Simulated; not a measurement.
# La2B4C4, a composed functional +U: a self-consistent calculation at fixed positions

Program: an electronic-structure code (development build), plane waves with its own PAW datasets. The cell is a known structure type with other elements put in, at an estimated volume. It was generated, and needn't be a real material.

## Input

Lengths are in Å, energies in eV and positions fractional. Keys for the starting density, mixing and convergence are left out.

```yaml
crystal:
  lattice:
    - [5.536107, 0.0, 0.0]
    - [0.0, 5.536107, 0.0]
    - [0.0, 0.0, 3.586318]
  atoms:
    - { symbol: La, position: [0.0, 0.0, 0.0] }
    - { symbol: La, position: [0.5, 0.5, 0.0] }
    - { symbol: B, position: [0.3629, 0.8629, 0.5] }
    - { symbol: B, position: [0.1371, 0.3629, 0.5] }
    - { symbol: B, position: [0.6371, 0.1371, 0.5] }
    - { symbol: B, position: [0.8629, 0.6371, 0.5] }
    - { symbol: C, position: [0.1618, 0.6618, 0.5] }
    - { symbol: C, position: [0.3382, 0.1618, 0.5] }
    - { symbol: C, position: [0.8382, 0.3382, 0.5] }
    - { symbol: C, position: [0.6618, 0.8382, 0.5] }
kpoints:
  mp_grid: { grid: [3, 3, 5], shift: [0.5, 0.5, 0.5] }
magnetization:
  spin_polarized: false
scf:
  occupations: { method: fermi_dirac }
  lower_state_search: "off"
hamiltonian:
  pseudopotentials: { kind: paw }
  xc: { exchange: r2scan, correlation: pbesol }
  hubbard:
    projectors: all-electron-ortho-atomic
    sites: [{ species: La, l: d, u_eff: 1.11 }]
basis:
  ecutwfc: 500
```

## Result

- Free energy: -14191.8800 eV per cell, -1419.1880 eV per atom (its zero depends on the PAW datasets)
- Energy extrapolated to zero smearing: -14191.8490 eV per cell
- Valence electrons: 50
- k-points at the start of the run: 9
- Spin: not polarised

Electrons near each atom are the smooth valence density's integral over a sphere (radii in Å: La 1.40, B 1.15, C 1.06). The spheres may overlap, only waves up to 11 Å⁻¹ are summed, and the values aren't ionic charges.

| Atom | Electrons |
|---|---|
| La 1 | 8.36 |
| La 2 | 8.36 |
| B 3 | 3.59 |
| B 4 | 3.59 |
| B 5 | 3.59 |
| B 6 | 3.59 |
| C 7 | 4.24 |
| C 8 | 4.24 |
| C 9 | 4.24 |
| C 10 | 4.24 |

Eigenvalues of the Hubbard occupation matrices (for one spin):

- La 1 5d: 0.11 0.19 0.19 0.19 0.22
- La 2 5d: 0.11 0.19 0.19 0.19 0.22

Long-wave Fourier components of the smooth valence density, as its integral over the cell times exp(-iG·r), in electrons:

| h k l | d, Å | Re | Im |
|---|---|---|---|
| 1 1 0 | 3.915 | 5.12 | 0.00 |
| 1 -1 0 | 3.915 | 5.12 | 0.00 |
| 0 0 1 | 3.586 | -7.60 | 0.00 |
| 0 2 0 | 2.768 | 1.88 | 0.00 |
| 2 0 0 | 2.768 | 1.88 | 0.00 |
| 1 1 1 | 2.644 | 10.5 | 0.00 |
| 1 1 -1 | 2.644 | 10.5 | 0.00 |
| 1 -1 1 | 2.644 | 10.5 | 0.00 |
| 1 -1 -1 | 2.644 | 10.5 | 0.00 |
| 1 2 0 | 2.476 | -3.02 | 0.00 |
| 1 -2 0 | 2.476 | 3.02 | 0.00 |
| 2 1 0 | 2.476 | 3.02 | 0.00 |
| 2 -1 0 | 2.476 | -3.02 | 0.00 |
| 0 2 1 | 2.191 | 7.27 | 0.00 |

This state isn't known to be the ground state.
